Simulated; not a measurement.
# Ce2Cl6Fe4Cr4P4, PBE: a self-consistent calculation at fixed positions

Program: an electronic-structure code (development build), plane waves with its own PAW datasets. The cell is a stack of two films. It was generated, and needn't be a real material.

## Input

Lengths are in Å, energies in eV and positions fractional. Keys for the starting density, mixing and convergence are left out.

```yaml
crystal:
  lattice:
    - [7.100257, 0.034779, 0.04485]
    - [-0.019349, -3.977929, 0.008289]
    - [0.085059, -0.028257, 13.577571]
  atoms:
    - { symbol: Ce, position: [0.432012, 0.463197, 0.379078] }
    - { symbol: Ce, position: [0.934381, 0.962209, 0.179809] }
    - { symbol: Cl, position: [0.658212, 0.45101, 0.163252] }
    - { symbol: Cl, position: [0.335106, 0.955815, 0.207875] }
    - { symbol: Cl, position: [0.097766, 0.470463, 0.046415] }
    - { symbol: Cl, position: [0.700059, 0.95147, 0.395778] }
    - { symbol: Cl, position: [0.034593, 0.473426, 0.352149] }
    - { symbol: Cl, position: [0.26642, 0.964122, 0.522081] }
    - { symbol: Fe, position: [0.778036, 0.094678, 0.691698] }
    - { symbol: Fe, position: [0.282203, 0.617025, 0.763458] }
    - { symbol: Fe, position: [0.144181, 0.103678, 0.873381] }
    - { symbol: Fe, position: [0.66223, 0.585062, 0.951509] }
    - { symbol: Cr, position: [0.394566, 0.088045, 0.651499] }
    - { symbol: Cr, position: [0.892529, 0.631643, 0.806789] }
    - { symbol: Cr, position: [0.560597, 0.102379, 0.827549] }
    - { symbol: Cr, position: [0.037122, 0.605442, 0.625242] }
    - { symbol: P, position: [0.84902, 0.091523, 0.920564] }
    - { symbol: P, position: [0.349025, 0.607227, 0.905743] }
    - { symbol: P, position: [0.096371, 0.110928, 0.736242] }
    - { symbol: P, position: [0.597518, 0.596319, 0.717387] }
kpoints:
  mp_grid: { grid: [3, 5, 2], shift: [0.5, 0.5, 0.0] }
magnetization:
  spin_polarized: false
scf:
  occupations: { method: fermi_dirac }
  lower_state_search: "off"
hamiltonian:
  pseudopotentials: { kind: paw }
  xc: pbe
basis:
  ecutwfc: 420
```

## Result

- Free energy: -54093.6992 eV per cell, -2704.6850 eV per atom (its zero depends on the PAW datasets)
- Energy extrapolated to zero smearing: -54092.9474 eV per cell
- Valence electrons: 206
- k-points at the start of the run: 16
- Spin: not polarised

Electrons near each atom are the smooth valence density's integral over a sphere (radii in Å: Ce 1.40, Cl 1.28, Fe 1.40, Cr 1.40, P 1.39). The spheres may overlap, only waves up to 11 Å⁻¹ are summed, and the values aren't ionic charges.

| Atom | Electrons |
|---|---|
| Ce 1 | 9.26 |
| Ce 2 | 9.24 |
| Cl 3 | 6.25 |
| Cl 4 | 6.22 |
| Cl 5 | 6.23 |
| Cl 6 | 6.26 |
| Cl 7 | 6.22 |
| Cl 8 | 6.45 |
| Fe 9 | 15.91 |
| Fe 10 | 16.49 |
| Fe 11 | 16.43 |
| Fe 12 | 15.65 |
| Cr 13 | 13.73 |
| Cr 14 | 13.54 |
| Cr 15 | 13.52 |
| Cr 16 | 13.12 |
| P 17 | 4.88 |
| P 18 | 5.01 |
| P 19 | 5.70 |
| P 20 | 4.89 |

Long-wave Fourier components of the smooth valence density, as its integral over the cell times exp(-iG·r), in electrons:

| h k l | d, Å | Re | Im |
|---|---|---|---|
| 0 0 1 | 13.577 | 14.3 | 65.4 |
| 1 0 0 | 7.100 | 3.57 | -2.44 |
| 0 0 2 | 6.788 | -41.9 | 15.3 |
| 1 0 1 | 6.324 | 8.53 | 15.0 |
| 1 0 -1 | 6.259 | -0.79 | 11.4 |
| 1 0 2 | 4.938 | -4.40 | -8.64 |
| 1 0 -2 | 4.876 | -1.56 | 12.5 |
| 0 0 3 | 4.526 | 1.26 | -3.32 |
| 0 1 0 | 3.978 | 2.30 | 3.37 |
| 1 0 3 | 3.838 | -1.85 | 13.8 |
| 0 1 1 | 3.822 | -8.73 | 8.80 |
| 0 1 -1 | 3.813 | -8.97 | -6.24 |
| 1 0 -3 | 3.795 | -6.80 | 5.40 |
| 2 0 0 | 3.550 | -8.55 | -4.47 |

This state isn't known to be the ground state.
